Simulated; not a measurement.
# Cs2PbCl6, a composed functional: a self-consistent calculation at fixed positions

Program: an electronic-structure code (development build), plane waves with its own PAW datasets. The cell matches entry 1010403 of the Crystallography Open Database, at 0.991 times its volume per atom.

## Input

Lengths are in Å, energies in eV and positions fractional. Keys for the starting density, mixing and convergence are left out.

```yaml
crystal:
  lattice:
    - [0.0, 5.19106019, 5.19106019]
    - [5.19106019, 0.0, 5.19106019]
    - [5.19106019, 5.19106019, 0.0]
  atoms:
    - { symbol: Cs, position: [0.25, 0.25, 0.25] }
    - { symbol: Cs, position: [0.75, 0.75, 0.75] }
    - { symbol: Pb, position: [0.0, 0.0, 0.0] }
    - { symbol: Cl, position: [0.76, 0.24, 0.24] }
    - { symbol: Cl, position: [0.24, 0.76, 0.24] }
    - { symbol: Cl, position: [0.24, 0.76, 0.76] }
    - { symbol: Cl, position: [0.76, 0.24, 0.76] }
    - { symbol: Cl, position: [0.24, 0.24, 0.76] }
    - { symbol: Cl, position: [0.76, 0.76, 0.24] }
kpoints:
  mp_grid: { grid: [3, 3, 3], shift: [0.0, 0.0, 0.0] }
magnetization:
  spin_polarized: false
scf:
  occupations: { method: gaussian, width: 0.0422 }
  lower_state_search: "off"
hamiltonian:
  pseudopotentials: { kind: paw }
  xc:
    exchange: { pbe: { weight: 1.0, kappa: 1.092, mu: 0.1497 } }
    correlation: pbe
basis:
  ecutwfc: 420
```

## Result

- Free energy: -29400.7319 eV per cell, -3266.7480 eV per atom (its zero depends on the PAW datasets)
- Energy extrapolated to zero smearing: -29400.7319 eV per cell
- Valence electrons: 74
- k-points at the start of the run: 4
- Spin: not polarised

Electrons near each atom are the smooth valence density's integral over a sphere (radii in Å: Cs 1.40, Pb 1.40, Cl 1.28). The spheres may overlap, only waves up to 11 Å⁻¹ are summed, and the values aren't ionic charges.

| Atom | Electrons |
|---|---|
| Cs 1 | 6.69 |
| Cs 2 | 6.69 |
| Pb 3 | 12.08 |
| Cl 4 | 6.21 |
| Cl 5 | 6.21 |
| Cl 6 | 6.21 |
| Cl 7 | 6.21 |
| Cl 8 | 6.21 |
| Cl 9 | 6.21 |

Long-wave Fourier components of the smooth valence density, as its integral over the cell times exp(-iG·r), in electrons:

| h k l | d, Å | Re | Im |
|---|---|---|---|
| 0 0 1 | 5.994 | 13.7 | 0.00 |
| 0 1 0 | 5.994 | 13.7 | 0.00 |
| 1 0 0 | 5.994 | 13.7 | 0.00 |
| 1 1 1 | 5.994 | 13.7 | 0.00 |
| 0 1 1 | 5.191 | 10.2 | 0.00 |
| 1 0 1 | 5.191 | 10.2 | 0.00 |
| 1 1 0 | 5.191 | 10.2 | 0.00 |
| 0 1 -1 | 3.671 | 8.36 | 0.00 |
| 1 0 -1 | 3.671 | 8.36 | 0.00 |
| 1 1 2 | 3.671 | 8.36 | 0.00 |
| 1 2 1 | 3.671 | 8.36 | 0.00 |
| 1 -1 0 | 3.671 | 8.36 | 0.00 |
| 2 1 1 | 3.671 | 8.36 | 0.00 |
| 0 1 2 | 3.130 | 7.22 | 0.00 |

This state isn't known to be the ground state.
